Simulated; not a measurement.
# Ti5Se8Tl, PBE: a self-consistent calculation at fixed positions

Program: an electronic-structure code (development build), plane waves with its own PAW datasets. The cell is strained, with displaced atoms. It was generated, and needn't be a real material.

## Input

Lengths are in Å, energies in eV and positions fractional. Keys for the starting density, mixing and convergence are left out.

```yaml
crystal:
  lattice:
    - [0.005745, 3.498323, 0.038223]
    - [8.989826, -1.734114, 0.165559]
    - [1.956091, -0.090634, -8.520403]
  atoms:
    - { symbol: Ti, position: [0.1408, 0.303319, 0.506515] }
    - { symbol: Ti, position: [0.849926, 0.690004, 0.490025] }
    - { symbol: Ti, position: [0.804202, 0.587866, 0.850302] }
    - { symbol: Ti, position: [0.206582, 0.416375, 0.157211] }
    - { symbol: Se, position: [0.669065, 0.328966, 0.987775] }
    - { symbol: Se, position: [0.350472, 0.683427, 0.999098] }
    - { symbol: Se, position: [0.935798, 0.859714, 0.672715] }
    - { symbol: Se, position: [0.072865, 0.139445, 0.32798] }
    - { symbol: Ti, position: [0.519315, 0.001145, 0.504563] }
    - { symbol: Se, position: [0.263701, 0.51465, 0.654013] }
    - { symbol: Se, position: [0.723001, 0.482615, 0.335801] }
    - { symbol: Se, position: [0.588214, 0.175399, 0.682535] }
    - { symbol: Se, position: [0.415654, 0.826519, 0.32028] }
    - { symbol: Tl, position: [0.006545, 0.005063, 0.998623] }
kpoints:
  mp_grid: { grid: [5, 2, 2], shift: [0.0, 0.0, 0.0] }
magnetization:
  spin_polarized: false
scf:
  occupations: { method: fermi_dirac }
  lower_state_search: "off"
hamiltonian:
  pseudopotentials: { kind: paw }
  xc: pbe
basis:
  ecutwfc: 420
```

## Result

- Free energy: -67709.3412 eV per cell, -4836.3815 eV per atom (its zero depends on the PAW datasets)
- Energy extrapolated to zero smearing: -67709.1787 eV per cell
- Valence electrons: 201
- k-points at the start of the run: 12
- Spin: not polarised

Electrons near each atom are the smooth valence density's integral over a sphere (radii in Å: Ti 1.40, Se 1.40, Tl 1.40). The spheres may overlap, only waves up to 11 Å⁻¹ are summed, and the values aren't ionic charges.

| Atom | Electrons |
|---|---|
| Ti 1 | 11.27 |
| Ti 2 | 11.23 |
| Ti 3 | 11.21 |
| Ti 4 | 11.19 |
| Se 5 | 15.22 |
| Se 6 | 15.22 |
| Se 7 | 15.31 |
| Se 8 | 15.33 |
| Ti 9 | 11.36 |
| Se 10 | 15.28 |
| Se 11 | 15.34 |
| Se 12 | 15.25 |
| Se 13 | 15.23 |
| Tl 14 | 11.14 |

Long-wave Fourier components of the smooth valence density, as the integral over the cell of the density times exp(-iG·r), in electrons:

| h k l | d, Å | Re | Im |
|---|---|---|---|
| 0 1 0 | 8.806 | -14.2 | -0.14 |
| 0 0 1 | 8.557 | -21.8 | 0.74 |
| 0 1 1 | 6.877 | -19.8 | 1.34 |
| 0 1 -1 | 5.593 | -8.28 | 0.04 |
| 0 2 0 | 4.403 | 2.77 | 0.32 |
| 0 2 1 | 4.287 | 10.6 | -0.76 |
| 0 0 2 | 4.279 | 13.7 | 2.14 |
| 0 1 2 | 4.199 | -7.82 | 0.24 |
| 0 2 -1 | 3.626 | -14.2 | 1.85 |
| 0 1 -2 | 3.573 | 5.95 | 1.43 |
| 0 2 2 | 3.439 | 1.76 | -3.47 |
| 1 0 0 | 3.436 | -0.02 | 1.10 |
| 1 -1 0 | 3.425 | 1.63 | 0.65 |
| 1 -1 -1 | 3.249 | -17.5 | 0.49 |

This state isn't known to be the ground state.
